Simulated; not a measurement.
# Cu3ZnEr2As4, r2SCAN: a self-consistent calculation at fixed positions

Program: an electronic-structure code (development build), plane waves with its own PAW datasets. The cell is a stack of two films. It was generated, and needn't be a real material.

## Input

Lengths are in Å, energies in eV and positions fractional. Keys for the starting density, mixing and convergence are left out.

```yaml
crystal:
  lattice:
    - [3.3267, 0.049092, 0.060272]
    - [0.049092, 3.508707, -0.013627]
    - [0.280241, -0.063362, 15.773689]
  atoms:
    - { symbol: Cu, position: [0.096136, 0.185984, 0.102962] }
    - { symbol: Zn, position: [0.679604, 0.612262, 0.032357] }
    - { symbol: Er, position: [0.041809, 0.882327, 0.473349] }
    - { symbol: Er, position: [0.514664, 0.335973, 0.863911] }
    - { symbol: As, position: [0.542245, 0.857033, 0.296369] }
    - { symbol: As, position: [0.955796, 0.451378, 0.255512] }
    - { symbol: As, position: [0.523899, 0.417261, 0.54244] }
    - { symbol: As, position: [0.997358, 0.849034, 0.813036] }
    - { symbol: Cu, position: [0.602738, 0.811569, 0.64842] }
    - { symbol: Cu, position: [0.99786, 0.284696, 0.663586] }
kpoints:
  mp_grid: { grid: [5, 5, 2], shift: [0.0, 0.5, 0.0] }
magnetization:
  spin_polarized: false
scf:
  occupations: { method: fermi_dirac }
  lower_state_search: standard
hamiltonian:
  pseudopotentials: { kind: paw }
  xc: r2scan
basis:
  ecutwfc: 500
```

## Result

- Free energy: -66869.0557 eV per cell, -6686.9056 eV per atom (its zero depends on the PAW datasets)
- Energy extrapolated to zero smearing: -66868.6949 eV per cell
- Valence electrons: 173
- k-points at the start of the run: 26
- Spin: not polarised

Electrons near each atom are the smooth valence density's integral over a sphere (radii in Å: Cu 1.40, Zn 1.40, Er 1.40, As 1.40). The spheres may overlap, only waves up to 11 Å⁻¹ are summed, and the values aren't ionic charges.

| Atom | Electrons |
|---|---|
| Cu 1 | 18.30 |
| Zn 2 | 11.12 |
| Er 3 | 20.30 |
| Er 4 | 20.43 |
| As 5 | 14.56 |
| As 6 | 14.53 |
| As 7 | 14.73 |
| As 8 | 14.54 |
| Cu 9 | 18.98 |
| Cu 10 | 18.77 |

Long-wave Fourier components of the smooth valence density, as its integral over the cell times exp(-iG·r), in electrons:

| h k l | d, Å | Re | Im |
|---|---|---|---|
| 0 0 1 | 15.766 | -14.7 | 18.8 |
| 0 0 2 | 7.883 | -5.42 | -17.0 |
| 0 0 3 | 5.255 | -6.32 | 11.5 |
| 0 0 4 | 3.941 | -10.9 | -22.0 |
| 0 1 0 | 3.507 | -1.57 | -3.22 |
| 0 1 -1 | 3.430 | -14.5 | -18.2 |
| 0 1 1 | 3.417 | -6.33 | -20.5 |
| 1 0 0 | 3.324 | 11.4 | 13.8 |
| 1 0 1 | 3.276 | -9.85 | -12.8 |
| 1 0 -1 | 3.229 | 5.84 | 8.53 |
| 0 1 -2 | 3.215 | 13.7 | -0.92 |
| 0 1 2 | 3.194 | -15.0 | 3.87 |
| 0 0 5 | 3.153 | -37.1 | -64.8 |
| 1 0 2 | 3.103 | -2.93 | -19.8 |

This state isn't known to be the ground state.
